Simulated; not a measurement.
# Br8IrHg2Rb2, PBE: a self-consistent calculation at fixed positions

Program: an electronic-structure code (development build), plane waves with its own PAW datasets. The cell is a known structure type with other elements put in, then strained and with its atoms displaced. It was generated, and needn't be a real material.

## Input

Lengths are in Å, energies in eV and positions fractional. Keys for the starting density, mixing and convergence are left out.

```yaml
crystal:
  lattice:
    - [5.810498, 3.497596, -0.040307]
    - [5.795011, -3.471733, -0.032631]
    - [3.407829, 0.017905, -9.393981]
  atoms:
    - { symbol: Br, position: [0.911797, 0.886187, 0.68884] }
    - { symbol: Br, position: [0.103477, 0.089258, 0.290583] }
    - { symbol: Ir, position: [0.981169, 0.017431, 0.996276] }
    - { symbol: Br, position: [0.331294, 0.36268, 0.502149] }
    - { symbol: Br, position: [0.654377, 0.625873, 0.50141] }
    - { symbol: Br, position: [0.881904, 0.378979, 0.851401] }
    - { symbol: Br, position: [0.610248, 0.102511, 0.120715] }
    - { symbol: Br, position: [0.115344, 0.612375, 0.136515] }
    - { symbol: Br, position: [0.383642, 0.886108, 0.854961] }
    - { symbol: Hg, position: [0.129622, 0.121127, 0.623883] }
    - { symbol: Hg, position: [0.864371, 0.879002, 0.390441] }
    - { symbol: Rb, position: [0.408887, 0.406748, 0.8215] }
    - { symbol: Rb, position: [0.616135, 0.613602, 0.158996] }
kpoints:
  mp_grid: { grid: [3, 3, 2], shift: [0.0, 0.0, 0.0] }
magnetization:
  spin_polarized: false
scf:
  occupations: { method: fermi_dirac }
  lower_state_search: "off"
hamiltonian:
  pseudopotentials: { kind: paw }
  xc: pbe
basis:
  ecutwfc: 420
```

## Result

- Free energy: -68370.4641 eV per cell, -5259.2665 eV per atom (its zero depends on the PAW datasets)
- Energy extrapolated to zero smearing: -68370.3223 eV per cell
- Valence electrons: 131
- k-points at the start of the run: 10
- Spin: not polarised

Electrons near each atom are the smooth valence density's integral over a sphere (radii in Å: Br 1.40, Ir 1.40, Hg 1.40, Rb 1.40). The spheres may overlap, only waves up to 11 Å⁻¹ are summed, and the values aren't ionic charges.

| Atom | Electrons |
|---|---|
| Br 1 | 6.09 |
| Br 2 | 6.09 |
| Ir 3 | 16.01 |
| Br 4 | 6.11 |
| Br 5 | 6.07 |
| Br 6 | 6.26 |
| Br 7 | 6.26 |
| Br 8 | 6.12 |
| Br 9 | 6.14 |
| Hg 10 | 18.58 |
| Hg 11 | 18.52 |
| Rb 12 | 7.48 |
| Rb 13 | 7.47 |

Long-wave Fourier components of the smooth valence density, as its integral over the cell times exp(-iG·r), in electrons:

| h k l | d, Å | Re | Im |
|---|---|---|---|
| 0 0 1 | 9.372 | -4.36 | 2.95 |
| 1 0 0 | 5.878 | 29.9 | 2.21 |
| 0 1 0 | 5.860 | 30.2 | -0.36 |
| 1 1 1 | 5.631 | 34.5 | 1.31 |
| 1 0 1 | 5.467 | 12.1 | 1.94 |
| 1 1 0 | 5.442 | 14.7 | -0.65 |
| 0 1 1 | 5.442 | 13.3 | -2.01 |
| 0 0 2 | 4.686 | 9.26 | -2.01 |
| 1 0 -1 | 4.603 | -22.1 | 1.13 |
| 0 1 -1 | 4.601 | -20.5 | -1.74 |
| 1 1 2 | 4.381 | -11.2 | 6.38 |
| 1 1 -1 | 4.126 | -1.72 | -3.52 |
| 1 0 2 | 4.058 | -5.52 | 4.06 |
| 0 1 2 | 4.043 | -2.70 | 0.50 |

This state isn't known to be the ground state.
